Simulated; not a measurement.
# Sn4Er4Pt4, a composed functional: a self-consistent calculation at fixed positions

Program: an electronic-structure code (development build), plane waves with its own PAW datasets. The cell is a known structure type with other elements put in, at an estimated volume. It was generated, and needn't be a real material.

## Input

Lengths are in Å, energies in eV and positions fractional. Keys for the starting density, mixing and convergence are left out.

```yaml
crystal:
  lattice:
    - [7.252088, 0.0, 0.0]
    - [0.0, 4.573918, 0.0]
    - [0.0, 0.0, 7.876788]
  atoms:
    - { symbol: Sn, position: [0.301, 0.25, 0.41] }
    - { symbol: Sn, position: [0.199, 0.75, 0.91] }
    - { symbol: Sn, position: [0.801, 0.25, 0.09] }
    - { symbol: Sn, position: [0.699, 0.75, 0.59] }
    - { symbol: Er, position: [0.0, 0.25, 0.7] }
    - { symbol: Er, position: [0.5, 0.75, 0.2] }
    - { symbol: Er, position: [0.5, 0.25, 0.8] }
    - { symbol: Er, position: [0.0, 0.75, 0.3] }
    - { symbol: Pt, position: [0.199, 0.25, 0.09] }
    - { symbol: Pt, position: [0.301, 0.75, 0.59] }
    - { symbol: Pt, position: [0.699, 0.25, 0.41] }
    - { symbol: Pt, position: [0.801, 0.75, 0.91] }
kpoints:
  mp_grid: { grid: [3, 4, 3], shift: [0.5, 0.0, 0.5] }
magnetization:
  spin_polarized: false
scf:
  occupations: { method: fermi_dirac, width: 0.0609 }
  lower_state_search: "off"
hamiltonian:
  pseudopotentials: { kind: paw }
  xc: { exchange: { slater: 0.79, pbe: 0.21 }, correlation: lyp }
basis:
  ecutwfc: 420
```

## Result

- Free energy: -119671.3005 eV per cell, -9972.6084 eV per atom (its zero depends on the PAW datasets)
- Energy extrapolated to zero smearing: -119670.7027 eV per cell
- Valence electrons: 216
- k-points at the start of the run: 12
- Spin: not polarised

Electrons near each atom are the smooth valence density's integral over a sphere (radii in Å: Sn 1.40, Er 1.40, Pt 1.40). The spheres may overlap, only waves up to 11 Å⁻¹ are summed, and the values aren't ionic charges.

| Atom | Electrons |
|---|---|
| Sn 1 | 12.50 |
| Sn 2 | 12.50 |
| Sn 3 | 12.50 |
| Sn 4 | 12.50 |
| Er 5 | 20.00 |
| Er 6 | 20.00 |
| Er 7 | 20.00 |
| Er 8 | 20.00 |
| Pt 9 | 17.06 |
| Pt 10 | 17.06 |
| Pt 11 | 17.06 |
| Pt 12 | 17.06 |

Long-wave Fourier components of the smooth valence density, as the integral over the cell of the density times exp(-iG·r), in electrons:

| h k l | d, Å | Re | Im |
|---|---|---|---|
| 1 0 1 | 5.335 | 5.19 | 0.00 |
| 1 0 -1 | 5.335 | 5.19 | 0.00 |
| 0 1 1 | 3.955 | 14.2 | 0.00 |
| 0 1 -1 | 3.955 | -14.2 | 0.00 |
| 0 0 2 | 3.938 | -15.0 | 0.00 |
| 2 0 0 | 3.626 | -6.13 | 0.00 |
| 1 1 1 | 3.473 | -9.99 | 0.00 |
| 1 1 -1 | 3.473 | -9.99 | 0.00 |
| 1 -1 1 | 3.473 | 9.99 | 0.00 |
| 1 -1 -1 | 3.473 | 9.99 | 0.00 |
| 1 0 2 | 3.461 | -10.7 | 0.00 |
| 1 0 -2 | 3.461 | 10.7 | 0.00 |
| 2 0 1 | 3.294 | -3.79 | 0.00 |
| 2 0 -1 | 3.294 | 3.79 | 0.00 |

This state isn't known to be the ground state. Spin polarisation was switched off, and a magnetic state may lie much lower.
